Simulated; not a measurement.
# Li2GeTeO6, r2SCAN: a self-consistent calculation at fixed positions

Program: an electronic-structure code (development build), plane waves with its own PAW datasets. The cell is strained, with displaced atoms. It was generated, and needn't be a real material.

## Input

Lengths are in Å, energies in eV and positions fractional. Keys for the starting density, mixing and convergence are left out.

```yaml
crystal:
  lattice:
    - [2.545478, 4.420146, -0.016425]
    - [-2.549987, 4.422749, -0.007341]
    - [-0.007185, -2.960755, 4.912423]
  atoms:
    - { symbol: Li, position: [0.300864, 0.308605, 0.905277] }
    - { symbol: Li, position: [0.036985, 0.022778, 0.094782] }
    - { symbol: Ge, position: [0.506491, 0.501258, 0.522101] }
    - { symbol: Te, position: [0.818365, 0.8317, 0.485411] }
    - { symbol: O, position: [0.863484, 0.618378, 0.729769] }
    - { symbol: O, position: [0.232035, 0.877265, 0.7247] }
    - { symbol: O, position: [0.623979, 0.234205, 0.729957] }
    - { symbol: O, position: [0.100536, 0.464563, 0.282505] }
    - { symbol: O, position: [0.719772, 0.102286, 0.283265] }
    - { symbol: O, position: [0.465609, 0.710932, 0.281606] }
kpoints:
  mp_grid: { grid: [4, 4, 4], shift: [0.5, 0.5, 0.0] }
magnetization:
  spin_polarized: false
scf:
  occupations: { method: fermi_dirac }
  lower_state_search: "off"
hamiltonian:
  pseudopotentials: { kind: paw }
  xc: r2scan
basis:
  ecutwfc: 500
```

## Result

- Free energy: -15121.0322 eV per cell, -1512.1032 eV per atom (its zero depends on the PAW datasets)
- Energy extrapolated to zero smearing: -15121.0322 eV per cell
- Valence electrons: 72
- k-points at the start of the run: 32
- Spin: not polarised

Electrons near each atom are the smooth valence density's integral over a sphere (radii in Å: Li 1.40, Ge 1.40, Te 1.40, O 0.95). The spheres may overlap, only waves up to 11 Å⁻¹ are summed, and the values aren't ionic charges.

| Atom | Electrons |
|---|---|
| Li 1 | 2.86 |
| Li 2 | 2.85 |
| Ge 3 | 14.06 |
| Te 4 | 15.16 |
| O 5 | 5.77 |
| O 6 | 5.75 |
| O 7 | 5.79 |
| O 8 | 5.77 |
| O 9 | 5.78 |
| O 10 | 5.81 |

Long-wave Fourier components of the smooth valence density, as its integral over the cell times exp(-iG·r), in electrons:

| h k l | d, Å | Re | Im |
|---|---|---|---|
| 0 0 1 | 4.904 | -25.5 | 0.70 |
| 1 1 -1 | 4.241 | -5.88 | -11.0 |
| 0 1 0 | 4.231 | -5.78 | 10.5 |
| 1 0 0 | 4.220 | -6.37 | 11.6 |
| 1 0 -1 | 3.794 | 7.19 | -11.2 |
| 0 1 -1 | 3.786 | 5.87 | -10.6 |
| 1 1 0 | 3.781 | 6.42 | 10.8 |
| 1 1 -2 | 2.835 | 6.36 | 11.9 |
| 0 1 1 | 2.827 | 6.48 | -10.5 |
| 1 0 1 | 2.817 | 6.79 | -11.3 |
| 1 2 -1 | 2.553 | 8.45 | 0.53 |
| 2 1 -1 | 2.550 | 8.16 | 0.76 |
| 1 -1 0 | 2.548 | 8.96 | 0.32 |
| 1 0 -2 | 2.455 | -3.39 | 3.75 |

This state isn't known to be the ground state.
